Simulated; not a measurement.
# Ti2Se, PBE: a self-consistent calculation at fixed positions

Program: an electronic-structure code (development build), plane waves with its own PAW datasets. The cell is a known structure type with other elements put in, then strained and with its atoms displaced. It was generated, and needn't be a real material.

## Input

Lengths are in Å, energies in eV and positions fractional. Keys for the starting density, mixing and convergence are left out.

```yaml
crystal:
  lattice:
    - [0.084192, 3.100382, 3.367692]
    - [3.300104, 0.023253, 3.428632]
    - [3.258535, 3.119753, 0.064821]
  atoms:
    - { symbol: Ti, position: [0.270861, 0.28698, 0.331077] }
    - { symbol: Ti, position: [0.731797, 0.788925, 0.752458] }
    - { symbol: Se, position: [0.99269, 0.982734, 0.032512] }
kpoints:
  mp_grid: { grid: [5, 5, 5], shift: [0.0, 0.0, 0.0] }
magnetization:
  spin_polarized: false
scf:
  occupations: { method: fermi_dirac }
  lower_state_search: "off"
hamiltonian:
  pseudopotentials: { kind: paw }
  xc: pbe
basis:
  ecutwfc: 420
```

## Result

- Free energy: -10468.6752 eV per cell, -3489.5584 eV per atom (its zero depends on the PAW datasets)
- Energy extrapolated to zero smearing: -10468.6181 eV per cell
- Valence electrons: 40
- k-points at the start of the run: 63
- Spin: not polarised

Electrons near each atom are the smooth valence density's integral over a sphere (radii in Å: Ti 1.40, Se 1.40). The spheres may overlap, only waves up to 11 Å⁻¹ are summed, and the values aren't ionic charges.

| Atom | Electrons |
|---|---|
| Ti 1 | 10.78 |
| Ti 2 | 10.73 |
| Se 3 | 15.15 |

Long-wave Fourier components of the smooth valence density, as its integral over the cell times exp(-iG·r), in electrons:

| h k l | d, Å | Re | Im |
|---|---|---|---|
| 1 1 1 | 3.792 | 17.7 | -3.63 |
| 0 1 0 | 3.753 | 12.3 | 1.30 |
| 0 0 1 | 3.698 | 7.84 | -1.37 |
| 1 0 0 | 3.666 | 10.0 | 0.57 |
| 1 1 0 | 3.364 | -3.79 | 5.71 |
| 0 1 1 | 3.235 | -1.74 | 6.14 |
| 1 0 1 | 3.098 | -2.33 | 1.94 |
| 1 2 1 | 2.377 | 17.3 | -7.06 |
| 1 0 -1 | 2.289 | 19.5 | 5.02 |
| 2 1 1 | 2.280 | 17.5 | -5.01 |
| 0 1 -1 | 2.278 | 19.3 | 2.95 |
| 1 1 2 | 2.253 | 14.9 | -8.56 |
| 1 -1 0 | 2.223 | 19.1 | 1.94 |
| 2 2 1 | 2.030 | 4.35 | 4.06 |

This state isn't known to be the ground state.
